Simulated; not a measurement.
# Tm2O8Cr2, PBE: a self-consistent calculation at fixed positions

Program: an electronic-structure code (development build), plane waves with its own PAW datasets. The cell matches entry 1532139 of the Crystallography Open Database, at 1.042 times its volume per atom.

## Input

Lengths are in Å, energies in eV and positions fractional. Keys for the starting density, mixing and convergence are left out.

```yaml
crystal:
  lattice:
    - [-3.564994, 3.564994, 3.133565]
    - [3.564994, -3.564994, 3.133565]
    - [3.564994, 3.564994, -3.133565]
  atoms:
    - { symbol: Tm, position: [0.875, 0.125, 0.75] }
    - { symbol: Tm, position: [0.125, 0.875, 0.25] }
    - { symbol: O, position: [0.634, 0.197, 0.437] }
    - { symbol: O, position: [0.197, 0.26, 0.563] }
    - { symbol: O, position: [0.26, 0.197, 0.063] }
    - { symbol: O, position: [0.197, 0.634, 0.937] }
    - { symbol: O, position: [0.366, 0.803, 0.563] }
    - { symbol: O, position: [0.803, 0.366, 0.063] }
    - { symbol: O, position: [0.74, 0.803, 0.937] }
    - { symbol: O, position: [0.803, 0.74, 0.437] }
    - { symbol: Cr, position: [0.625, 0.375, 0.25] }
    - { symbol: Cr, position: [0.375, 0.625, 0.75] }
kpoints:
  mp_grid: { grid: [4, 4, 4], shift: [0.5, 0.5, 0.5] }
magnetization:
  spin_polarized: false
scf:
  occupations: { method: fermi_dirac }
  lower_state_search: "off"
hamiltonian:
  pseudopotentials: { kind: paw }
  xc: pbe
basis:
  ecutwfc: 420
```

## Result

- Free energy: -37127.3155 eV per cell, -3093.9430 eV per atom (its zero depends on the PAW datasets)
- Energy extrapolated to zero smearing: -37126.8833 eV per cell
- Valence electrons: 122
- k-points at the start of the run: 11
- Spin: not polarised

Electrons near each atom are the smooth valence density's integral over a sphere (radii in Å: Tm 1.40, O 0.95, Cr 1.40). The spheres may overlap, only waves up to 11 Å⁻¹ are summed, and the values aren't ionic charges.

| Atom | Electrons |
|---|---|
| Tm 1 | 20.95 |
| Tm 2 | 20.95 |
| O 3 | 5.67 |
| O 4 | 5.67 |
| O 5 | 5.67 |
| O 6 | 5.67 |
| O 7 | 5.67 |
| O 8 | 5.67 |
| O 9 | 5.67 |
| O 10 | 5.67 |
| Cr 11 | 15.56 |
| Cr 12 | 15.56 |

Long-wave Fourier components of the smooth valence density, as its integral over the cell times exp(-iG·r), in electrons:

| h k l | d, Å | Re | Im |
|---|---|---|---|
| 0 1 0 | 4.707 | 10.1 | 0.00 |
| 0 1 -1 | 4.707 | -10.1 | 0.00 |
| 1 0 0 | 4.707 | 10.1 | 0.00 |
| 1 0 -1 | 4.707 | 10.1 | 0.00 |
| 1 -1 -1 | 3.565 | 60.3 | 0.00 |
| 1 -1 1 | 3.565 | -60.3 | 0.00 |
| 0 1 1 | 2.842 | -1.18 | 0.00 |
| 0 1 -2 | 2.842 | 1.18 | 0.00 |
| 1 0 1 | 2.842 | 1.18 | 0.00 |
| 1 0 -2 | 2.842 | 1.18 | 0.00 |
| 1 -2 0 | 2.842 | 1.18 | 0.00 |
| 1 -2 1 | 2.842 | 1.18 | 0.00 |
| 2 -1 0 | 2.842 | 1.18 | 0.00 |
| 2 -1 -1 | 2.842 | -1.18 | 0.00 |

This state isn't known to be the ground state.
